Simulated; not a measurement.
# Ga2I6, a composed functional: a self-consistent calculation at fixed positions

Program: an electronic-structure code (development build), plane waves with its own PAW datasets. The cell is a known structure type with other elements put in, then strained and with its atoms displaced. It was generated, and needn't be a real material.

## Input

Lengths are in Å, energies in eV and positions fractional. Keys for the starting density, mixing and convergence are left out.

```yaml
crystal:
  lattice:
    - [6.662909, -0.032736, 0.00298]
    - [-0.032736, 6.508036, 0.017775]
    - [0.00298, 0.017775, 6.66484]
  atoms:
    - { symbol: Ga, position: [0.012885, 0.973783, 0.973538] }
    - { symbol: Ga, position: [0.489175, 0.516739, 0.48475] }
    - { symbol: I, position: [0.227612, 0.009388, 0.51072] }
    - { symbol: I, position: [0.499651, 0.739533, 0.001618] }
    - { symbol: I, position: [0.749602, 0.978634, 0.49294] }
    - { symbol: I, position: [0.511992, 0.253424, 0.987063] }
    - { symbol: I, position: [0.027624, 0.520541, 0.780028] }
    - { symbol: I, position: [0.995643, 0.503183, 0.242848] }
kpoints:
  mp_grid: { grid: [3, 3, 3], shift: [0.0, 0.5, 0.5] }
magnetization:
  spin_polarized: false
scf:
  occupations: { method: gaussian, width: 0.0747 }
  lower_state_search: "off"
hamiltonian:
  pseudopotentials: { kind: paw }
  xc: { exchange: { slater: 0.54, b88: 0.46 }, correlation: vwn5 }
total_charge: -2
basis:
  ecutwfc: 420
```

## Result

- Free energy: -52313.4139 eV per cell, -6539.1767 eV per atom (its zero depends on the PAW datasets)
- Energy extrapolated to zero smearing: -52313.3919 eV per cell
- Valence electrons: 130
- k-points at the start of the run: 14
- Spin: not polarised

Electrons near each atom are the smooth valence density's integral over a sphere (radii in Å: Ga 1.40, I 1.40). The spheres may overlap, only waves up to 11 Å⁻¹ are summed, and the values aren't ionic charges.

| Atom | Electrons |
|---|---|
| Ga 1 | 11.53 |
| Ga 2 | 11.50 |
| I 3 | 15.14 |
| I 4 | 15.15 |
| I 5 | 15.14 |
| I 6 | 15.17 |
| I 7 | 15.17 |
| I 8 | 15.18 |

Long-wave Fourier components of the smooth valence density, as its integral over the cell times exp(-iG·r), in electrons:

| h k l | d, Å | Re | Im |
|---|---|---|---|
| 0 0 1 | 6.665 | 3.38 | 1.97 |
| 1 0 0 | 6.663 | 1.92 | -2.68 |
| 0 1 0 | 6.508 | -1.44 | 6.45 |
| 1 0 1 | 4.714 | -0.17 | 1.83 |
| 1 0 -1 | 4.710 | -8.48 | -1.27 |
| 1 -1 0 | 4.679 | -1.33 | -0.67 |
| 0 1 1 | 4.669 | -10.1 | 3.36 |
| 0 1 -1 | 4.644 | -9.54 | -3.47 |
| 1 1 0 | 4.633 | -3.36 | 4.32 |
| 1 -1 -1 | 3.835 | -8.82 | -5.08 |
| 1 -1 1 | 3.824 | -4.98 | -3.29 |
| 1 1 1 | 3.812 | -3.72 | 3.52 |
| 1 1 -1 | 3.796 | 3.43 | 0.19 |
| 0 0 2 | 3.332 | 40.6 | 9.03 |

This state isn't known to be the ground state.
